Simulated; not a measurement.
# Al10Ta2, PBE: a self-consistent calculation at fixed positions

Program: an electronic-structure code (development build), plane waves with its own PAW datasets. The cell is a known structure type with other elements put in, then strained and with its atoms displaced. It was generated, and needn't be a real material.

## Input

Lengths are in Å, energies in eV and positions fractional. Keys for the starting density, mixing and convergence are left out.

```yaml
crystal:
  lattice:
    - [4.999091, -0.0071, 0.058942]
    - [-2.505694, 4.227627, 0.010984]
    - [0.106316, 0.084259, 9.366816]
  atoms:
    - { symbol: Al, position: [0.321794, 0.360475, 0.255231] }
    - { symbol: Al, position: [0.98712, 0.310404, 0.739099] }
    - { symbol: Al, position: [0.682604, 0.944909, 0.269547] }
    - { symbol: Al, position: [0.694961, 0.732151, 0.733735] }
    - { symbol: Al, position: [0.044776, 0.686553, 0.246065] }
    - { symbol: Al, position: [0.403006, 0.0778, 0.758027] }
    - { symbol: Al, position: [0.96951, 0.946864, 0.989149] }
    - { symbol: Al, position: [0.97966, 0.96276, 0.491935] }
    - { symbol: Ta, position: [0.326006, 0.636529, 0.475175] }
    - { symbol: Ta, position: [0.660625, 0.361014, 0.015814] }
    - { symbol: Al, position: [0.389163, 0.673098, 0.983283] }
    - { symbol: Al, position: [0.665633, 0.337696, 0.500527] }
kpoints:
  mp_grid: { grid: [4, 4, 2], shift: [0.0, 0.0, 0.0] }
magnetization:
  spin_polarized: false
scf:
  occupations: { method: fermi_dirac, width: 0.0287 }
  lower_state_search: "off"
hamiltonian:
  pseudopotentials: { kind: paw }
  xc: pbe
basis:
  ecutwfc: 420
```

## Result

- Free energy: -25238.0799 eV per cell, -2103.1733 eV per atom (its zero depends on the PAW datasets)
- Energy extrapolated to zero smearing: -25238.0693 eV per cell
- Valence electrons: 56
- k-points at the start of the run: 20
- Spin: not polarised

Electrons near each atom are the smooth valence density's integral over a sphere (radii in Å: Al 1.40, Ta 1.40). The spheres may overlap, only waves up to 11 Å⁻¹ are summed, and the values aren't ionic charges.

| Atom | Electrons |
|---|---|
| Al 1 | 2.45 |
| Al 2 | 2.22 |
| Al 3 | 2.38 |
| Al 4 | 2.30 |
| Al 5 | 2.29 |
| Al 6 | 2.19 |
| Al 7 | 2.31 |
| Al 8 | 2.34 |
| Ta 9 | 11.43 |
| Ta 10 | 11.27 |
| Al 11 | 2.30 |
| Al 12 | 2.24 |

Long-wave Fourier components of the smooth valence density, as its integral over the cell times exp(-iG·r), in electrons:

| h k l | d, Å | Re | Im |
|---|---|---|---|
| 0 0 1 | 9.364 | -0.59 | -2.78 |
| 0 0 2 | 4.682 | 15.7 | 1.86 |
| 1 -1 0 | 4.308 | -3.85 | 0.60 |
| 1 0 0 | 4.295 | -8.26 | 0.64 |
| 0 1 0 | 4.223 | -10.2 | 0.90 |
| 1 0 1 | 3.949 | -2.32 | 13.6 |
| 1 -1 1 | 3.929 | 1.33 | -13.8 |
| 1 -1 -1 | 3.898 | 0.12 | -14.7 |
| 0 1 1 | 3.877 | 1.39 | -8.78 |
| 1 0 -1 | 3.861 | 0.34 | 12.1 |
| 0 1 -1 | 3.823 | -1.23 | -12.7 |
| 1 0 2 | 3.212 | -2.99 | -0.30 |
| 1 -1 2 | 3.187 | -7.46 | -1.27 |
| 0 1 2 | 3.166 | -11.3 | -0.02 |

This state isn't known to be the ground state.
